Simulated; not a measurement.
# BaF, r2SCAN: a self-consistent calculation at fixed positions

Program: an electronic-structure code (development build), plane waves with its own PAW datasets. The system is an isolated atom, molecule or cluster in a periodic box.

## Input

Lengths are in Å, energies in eV and positions fractional. Keys for the starting density, mixing and convergence are left out.

```yaml
crystal:
  lattice:
    - [11.697144, 0.0, 0.0]
    - [0.0, 11.327903, 0.0]
    - [0.0, 0.0, 12.843837]
  atoms:
    - { symbol: Ba, position: [0.670099, 0.931923, 0.017639] }
    - { symbol: F, position: [0.797852, 0.093786, 0.828356] }
kpoints:
  mp_grid: { grid: [1, 1, 1], shift: [0.0, 0.0, 0.0] }
magnetization:
  spin_polarized: false
scf:
  occupations: { method: fermi_dirac }
  lower_state_search: "off"
hamiltonian:
  pseudopotentials: { kind: paw }
  xc: r2scan
basis:
  ecutwfc: 500
```

## Result

- Free energy: -6772.0328 eV per cell, -3386.0164 eV per atom (its zero depends on the PAW datasets)
- Energy extrapolated to zero smearing: -6771.9632 eV per cell
- Valence electrons: 17
- k-points at the start of the run: 1
- Spin: not polarised

Electrons near each atom are the smooth valence density's integral over a sphere (radii in Å: Ba 1.40, F 0.96). The spheres may overlap, only waves up to 11 Å⁻¹ are summed, and the values aren't ionic charges.

| Atom | Electrons |
|---|---|
| Ba 1 | 7.20 |
| F 2 | 6.60 |

Long-wave Fourier components of the smooth valence density, as its integral over the cell times exp(-iG·r), in electrons:

| h k l | d, Å | Re | Im |
|---|---|---|---|
| 0 0 1 | 12.844 | 12.1 | 5.63 |
| 1 0 0 | 11.697 | -1.90 | 14.6 |
| 0 1 0 | 11.328 | 13.9 | -0.63 |
| 1 0 1 | 8.648 | -8.21 | 12.6 |
| 1 0 -1 | 8.648 | 2.61 | 7.84 |
| 0 1 1 | 8.496 | 14.0 | 5.92 |
| 0 1 -1 | 8.496 | 6.00 | -3.21 |
| 1 1 0 | 8.137 | -0.57 | 9.24 |
| 1 -1 0 | 8.137 | -2.67 | 14.8 |
| 1 1 1 | 6.874 | -6.72 | 12.1 |
| 1 1 -1 | 6.874 | 0.29 | 0.77 |
| 1 -1 1 | 6.874 | -6.77 | 8.78 |
| 1 -1 -1 | 6.874 | 3.75 | 12.3 |
| 0 0 2 | 6.422 | 2.97 | 4.33 |

This state isn't known to be the ground state.
